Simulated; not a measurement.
# PbGaSr3, PBE: a self-consistent calculation at fixed positions

Program: an electronic-structure code (development build), plane waves with its own PAW datasets. The cell is a known structure type with other elements put in, then strained and with its atoms displaced. It was generated, and needn't be a real material.

## Input

Lengths are in Å, energies in eV and positions fractional. Keys for the starting density, mixing and convergence are left out.

```yaml
crystal:
  lattice:
    - [5.125368, 0.058457, 0.049443]
    - [0.058457, 5.045309, 0.019074]
    - [0.049443, 0.019074, 5.410814]
  atoms:
    - { symbol: Pb, position: [0.983212, 0.992271, 0.00787] }
    - { symbol: Ga, position: [0.506354, 0.503815, 0.510723] }
    - { symbol: Sr, position: [6.6e-05, 0.486223, 0.519422] }
    - { symbol: Sr, position: [0.50275, 0.997759, 0.504136] }
    - { symbol: Sr, position: [0.508082, 0.503669, 0.001158] }
kpoints:
  mp_grid: { grid: [4, 4, 4], shift: [0.5, 0.5, 0.5] }
magnetization:
  spin_polarized: false
scf:
  occupations: { method: fermi_dirac }
  lower_state_search: "off"
hamiltonian:
  pseudopotentials: { kind: paw }
  xc: pbe
basis:
  ecutwfc: 420
```

## Result

- Free energy: -26319.3018 eV per cell, -5263.8604 eV per atom (its zero depends on the PAW datasets)
- Energy extrapolated to zero smearing: -26319.2147 eV per cell
- Valence electrons: 57
- k-points at the start of the run: 32
- Spin: not polarised

Electrons near each atom are the smooth valence density's integral over a sphere (radii in Å: Pb 1.40, Ga 1.40, Sr 1.40). The spheres may overlap, only waves up to 11 Å⁻¹ are summed, and the values aren't ionic charges.

| Atom | Electrons |
|---|---|
| Pb 1 | 12.09 |
| Ga 2 | 12.67 |
| Sr 3 | 8.32 |
| Sr 4 | 8.34 |
| Sr 5 | 8.22 |

Long-wave Fourier components of the smooth valence density, as its integral over the cell times exp(-iG·r), in electrons:

| h k l | d, Å | Re | Im |
|---|---|---|---|
| 0 0 1 | 5.410 | -7.53 | 1.27 |
| 1 0 0 | 5.124 | -7.58 | 2.13 |
| 0 1 0 | 5.044 | -7.50 | 0.46 |
| 1 0 1 | 3.755 | 13.7 | 0.20 |
| 0 1 1 | 3.702 | 13.6 | -0.90 |
| 1 0 -1 | 3.686 | 13.5 | 1.29 |
| 0 1 -1 | 3.677 | 13.4 | 2.36 |
| 1 1 0 | 3.636 | 13.4 | -0.15 |
| 1 -1 0 | 3.554 | 13.3 | 0.84 |
| 1 1 1 | 3.044 | 12.5 | 1.31 |
| 1 1 -1 | 2.993 | 11.9 | 2.22 |
| 1 -1 1 | 2.982 | 12.0 | -0.55 |
| 1 -1 -1 | 2.960 | 11.9 | 0.36 |
| 0 0 2 | 2.705 | 27.0 | -3.07 |

This state isn't known to be the ground state.
